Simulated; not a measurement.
# Hf2Zn2N2, r2SCAN: a self-consistent calculation at fixed positions

Program: an electronic-structure code (development build), plane waves with its own PAW datasets. The cell is a known structure type with other elements put in, at an estimated volume. It was generated, and needn't be a real material.

## Input

Lengths are in Å, energies in eV and positions fractional. Keys for the starting density, mixing and convergence are left out.

```yaml
crystal:
  lattice:
    - [3.7155, 0.0, 0.0]
    - [-1.85775, 3.217722, 0.0]
    - [0.0, 0.0, 8.593118]
  atoms:
    - { symbol: Hf, position: [0.0, 0.0, 0.0] }
    - { symbol: Hf, position: [0.0, 0.0, 0.5] }
    - { symbol: Zn, position: [0.3333, 0.6667, 0.75] }
    - { symbol: Zn, position: [0.6666, 0.3333, 0.25] }
    - { symbol: "N", position: [0.3333, 0.6667, 0.25] }
    - { symbol: "N", position: [0.6666, 0.3333, 0.75] }
kpoints:
  mp_grid: { grid: [6, 6, 2], shift: [0.0, 0.0, 0.0] }
magnetization:
  spin_polarized: false
scf:
  occupations: { method: gaussian, width: 0.0109 }
  lower_state_search: "off"
hamiltonian:
  pseudopotentials: { kind: paw }
  xc: r2scan
basis:
  ecutwfc: 500
```

## Result

- Free energy: -38883.4417 eV per cell, -6480.5736 eV per atom (its zero depends on the PAW datasets)
- Energy extrapolated to zero smearing: -38883.4415 eV per cell
- Valence electrons: 86
- k-points at the start of the run: 26
- Spin: not polarised

Electrons near each atom are the smooth valence density's integral over a sphere (radii in Å: Hf 1.40, Zn 1.40, N 1.02). The spheres may overlap, only waves up to 11 Å⁻¹ are summed, and the values aren't ionic charges.

| Atom | Electrons |
|---|---|
| Hf 1 | 23.57 |
| Hf 2 | 23.57 |
| Zn 3 | 11.55 |
| Zn 4 | 11.55 |
| N 5 | 4.56 |
| N 6 | 4.56 |

Long-wave Fourier components of the smooth valence density, as its integral over the cell times exp(-iG·r), in electrons:

| h k l | d, Å | Re | Im |
|---|---|---|---|
| 0 0 2 | 4.297 | 13.6 | 0.00 |
| 0 1 0 | 3.218 | 23.5 | 0.00 |
| 1 0 0 | 3.218 | 23.5 | 0.00 |
| 1 -1 0 | 3.218 | 23.5 | 0.00 |
| 0 1 1 | 3.013 | -8.82 | 0.00 |
| 0 1 -1 | 3.013 | 8.82 | 0.00 |
| 1 0 1 | 3.013 | 8.82 | 0.00 |
| 1 0 -1 | 3.013 | -8.82 | 0.00 |
| 1 -1 1 | 3.013 | -8.82 | 0.00 |
| 1 -1 -1 | 3.013 | 8.82 | 0.00 |
| 0 1 2 | 2.575 | 41.5 | 0.00 |
| 0 1 -2 | 2.575 | 41.5 | 0.00 |
| 1 0 2 | 2.575 | 41.5 | 0.00 |
| 1 0 -2 | 2.575 | 41.5 | 0.00 |

This state isn't known to be the ground state.
